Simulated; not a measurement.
# Cu2O4H4, a composed functional: a self-consistent calculation at fixed positions

Program: an electronic-structure code (development build), plane waves with its own PAW datasets. The cell is disordered. It was generated, and needn't be a real material.

## Input

Lengths are in Å, energies in eV and positions fractional. Keys for the starting density, mixing and convergence are left out.

```yaml
crystal:
  lattice:
    - [3.490324, -0.275428, -0.255319]
    - [0.168931, 4.544395, -0.02366]
    - [-0.845028, -0.450538, 5.244888]
  atoms:
    - { symbol: Cu, position: [0.465062, 0.188902, 0.314951] }
    - { symbol: Cu, position: [0.826604, 0.722428, 0.616414] }
    - { symbol: O, position: [0.773996, 0.066691, 0.969982] }
    - { symbol: O, position: [0.971576, 0.791172, 0.207288] }
    - { symbol: O, position: [0.0859, 0.414221, 0.960739] }
    - { symbol: O, position: [0.315771, 0.122292, 0.718872] }
    - { symbol: H, position: [0.525074, 0.451206, 0.824855] }
    - { symbol: H, position: [0.202675, 0.954856, 0.950841] }
    - { symbol: H, position: [0.867628, 0.225042, 0.68389] }
    - { symbol: H, position: [0.504105, 0.692259, 0.114821] }
kpoints:
  mp_grid: { grid: [5, 4, 4], shift: [0.5, 0.0, 0.0] }
magnetization:
  spin_polarized: false
scf:
  occupations: { method: cold, width: 0.0747 }
  lower_state_search: "off"
hamiltonian:
  pseudopotentials: { kind: paw }
  xc: { exchange: { rpw86: 0.4, b88: 0.6 }, correlation: pbesol }
basis:
  ecutwfc: 420
```

## Result

- Free energy: -15625.5181 eV per cell, -1562.5518 eV per atom (its zero depends on the PAW datasets)
- Energy extrapolated to zero smearing: -15625.5176 eV per cell
- Valence electrons: 66
- k-points at the start of the run: 42
- Spin: not polarised

Electrons near each atom are the smooth valence density's integral over a sphere (radii in Å: Cu 1.40, O 0.95, H 0.66). The spheres may overlap, only waves up to 11 Å⁻¹ are summed, and the values aren't ionic charges.

| Atom | Electrons |
|---|---|
| Cu 1 | 18.04 |
| Cu 2 | 18.05 |
| O 3 | 5.39 |
| O 4 | 5.35 |
| O 5 | 5.35 |
| O 6 | 5.43 |
| H 7 | 0.44 |
| H 8 | 0.47 |
| H 9 | 0.49 |
| H 10 | 0.43 |

Long-wave Fourier components of the smooth valence density, as its integral over the cell times exp(-iG·r), in electrons:

| h k l | d, Å | Re | Im |
|---|---|---|---|
| 0 0 1 | 5.168 | -7.29 | -0.74 |
| 0 1 0 | 4.518 | 8.53 | -2.43 |
| 0 1 -1 | 3.598 | 13.4 | -2.02 |
| 1 0 0 | 3.415 | -1.02 | 8.96 |
| 0 1 1 | 3.233 | -13.7 | -12.1 |
| 1 0 -1 | 3.205 | 13.4 | -19.3 |
| 1 -1 0 | 2.813 | 9.35 | -22.4 |
| 1 1 0 | 2.644 | -24.8 | 20.1 |
| 1 1 -1 | 2.622 | -0.09 | 1.83 |
| 1 -1 -1 | 2.606 | -1.45 | 9.55 |
| 1 0 1 | 2.591 | -1.80 | 6.64 |
| 0 0 2 | 2.584 | -7.82 | -3.97 |
| 0 1 -2 | 2.355 | -29.2 | 2.25 |
| 1 -1 1 | 2.354 | -16.1 | 24.7 |

This state isn't known to be the ground state.
